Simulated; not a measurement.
# Ba3P3Na3, B3LYP: a self-consistent calculation at fixed positions

Program: an electronic-structure code (development build), plane waves with its own PAW datasets. The cell is strained, with displaced atoms. It was generated, and needn't be a real material.

## Input

Lengths are in Å, energies in eV and positions fractional. Keys for the starting density, mixing and convergence are left out.

```yaml
crystal:
  lattice:
    - [3.735994, 6.717824, -0.042124]
    - [-4.004615, 6.872913, -0.119841]
    - [0.045769, -0.05507, 4.655238]
  atoms:
    - { symbol: Ba, position: [0.627636, 0.396224, 0.478102] }
    - { symbol: Ba, position: [0.435444, 0.988091, 0.461058] }
    - { symbol: Ba, position: [0.027331, 0.579789, 0.512196] }
    - { symbol: P, position: [0.37106, 0.328509, 0.051902] }
    - { symbol: P, position: [0.661243, 0.635659, 0.036686] }
    - { symbol: Na, position: [0.274447, 0.751713, 0.986352] }
    - { symbol: Na, position: [0.768914, 0.99473, 0.002651] }
    - { symbol: Na, position: [0.965894, 0.249047, 0.990467] }
    - { symbol: P, position: [0.98456, 0.015236, 0.569926] }
kpoints:
  mp_grid: { grid: [2, 2, 2], shift: [0, 0, 0] }
magnetization:
  spin_polarized: false
scf:
  occupations: { method: fermi_dirac }
hamiltonian:
  pseudopotentials: { kind: paw }
  xc: b3lyp
basis:
  ecutwfc: 420
```

## Result

The hybrid ran on the mesh above. Its free energy and density were then corrected to a 3×3×4 mesh, by adding the change that a BLYP run showed between the two meshes.

- Free energy: -24652.3331 eV per cell, -2739.1481 eV per atom (its zero depends on the PAW datasets)
- Valence electrons: 72
- k-points at the start of the run: 8
- Spin: not polarised

Electrons near each atom are the smooth valence density's integral over a sphere (radii in Å: Ba 1.40, P 1.39, Na 1.40). The spheres may overlap, only waves up to 11 Å⁻¹ are summed, and the values aren't ionic charges.

| Atom | Electrons |
|---|---|
| Ba 1 | 7.48 |
| Ba 2 | 7.38 |
| Ba 3 | 7.37 |
| P 4 | 4.46 |
| P 5 | 4.54 |
| Na 6 | 8.39 |
| Na 7 | 8.39 |
| Na 8 | 8.42 |
| P 9 | 4.49 |

Long-wave Fourier components of the smooth valence density, as the integral over the cell of the density times exp(-iG·r), in electrons:

| h k l | d, Å | Re | Im |
|---|---|---|---|
| 0 1 0 | 6.838 | 2.48 | -1.16 |
| 1 1 0 | 6.790 | 7.17 | -1.11 |
| 1 0 0 | 6.610 | 1.86 | 3.97 |
| 0 0 1 | 4.654 | 8.78 | -1.29 |
| 1 2 0 | 3.976 | -3.37 | 3.38 |
| 0 1 -1 | 3.900 | 5.82 | -0.65 |
| 1 1 -1 | 3.881 | 8.15 | -3.86 |
| 1 -1 0 | 3.868 | -7.67 | 6.40 |
| 2 1 0 | 3.841 | -0.82 | -0.59 |
| 1 0 1 | 3.814 | 4.24 | 5.47 |
| 1 1 1 | 3.798 | 8.18 | 1.29 |
| 0 1 1 | 3.797 | 4.11 | 1.51 |
| 1 0 -1 | 3.796 | 3.29 | -3.54 |
| 0 2 0 | 3.419 | 1.32 | 0.82 |

This state isn't known to be the ground state.
